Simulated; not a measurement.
# ErH2, PBE: a self-consistent calculation at fixed positions

Program: an electronic-structure code (development build), plane waves with its own PAW datasets. The cell is a known structure type with other elements put in, at an estimated volume. It was generated, and needn't be a real material.

## Input

Lengths are in Å, energies in eV and positions fractional. Keys for the starting density, mixing and convergence are left out.

```yaml
crystal:
  lattice:
    - [0.0, 2.564043, 2.564043]
    - [2.564043, 0.0, 2.564043]
    - [2.564043, 2.564043, 0.0]
  atoms:
    - { symbol: Er, position: [0.0, 0.0, 0.0] }
    - { symbol: H, position: [0.25, 0.25, 0.25] }
    - { symbol: H, position: [0.75, 0.75, 0.75] }
kpoints:
  mp_grid: { grid: [6, 6, 6], shift: [0.0, 0.0, 0.0] }
magnetization:
  spin_polarized: false
scf:
  occupations: { method: cold, width: 0.0583 }
  lower_state_search: "off"
hamiltonian:
  pseudopotentials: { kind: paw }
  xc: pbe
basis:
  ecutwfc: 420
```

## Result

- Free energy: -12119.2442 eV per cell, -4039.7481 eV per atom (its zero depends on the PAW datasets)
- Energy extrapolated to zero smearing: -12119.2441 eV per cell
- Valence electrons: 24
- k-points at the start of the run: 16
- Spin: not polarised

Electrons near each atom are the smooth valence density's integral over a sphere (radii in Å: Er 1.40, H 0.66). The spheres may overlap, only waves up to 11 Å⁻¹ are summed, and the values aren't ionic charges.

| Atom | Electrons |
|---|---|
| Er 1 | 20.07 |
| H 2 | 0.70 |
| H 3 | 0.70 |

Long-wave Fourier components of the smooth valence density, as its integral over the cell times exp(-iG·r), in electrons:

| h k l | d, Å | Re | Im |
|---|---|---|---|
| 0 0 1 | 2.961 | 14.4 | 0.00 |
| 0 1 0 | 2.961 | 14.4 | 0.00 |
| 1 0 0 | 2.961 | 14.4 | 0.00 |
| 1 1 1 | 2.961 | 14.4 | 0.00 |
| 0 1 1 | 2.564 | 11.7 | 0.00 |
| 1 0 1 | 2.564 | 11.7 | 0.00 |
| 1 1 0 | 2.564 | 11.7 | 0.00 |
| 0 1 -1 | 1.813 | 9.92 | 0.00 |
| 1 0 -1 | 1.813 | 9.92 | 0.00 |
| 1 1 2 | 1.813 | 9.92 | 0.00 |
| 1 2 1 | 1.813 | 9.92 | 0.00 |
| 1 -1 0 | 1.813 | 9.92 | 0.00 |
| 2 1 1 | 1.813 | 9.92 | 0.00 |
| 0 1 2 | 1.546 | 7.06 | 0.00 |

This state isn't known to be the ground state.
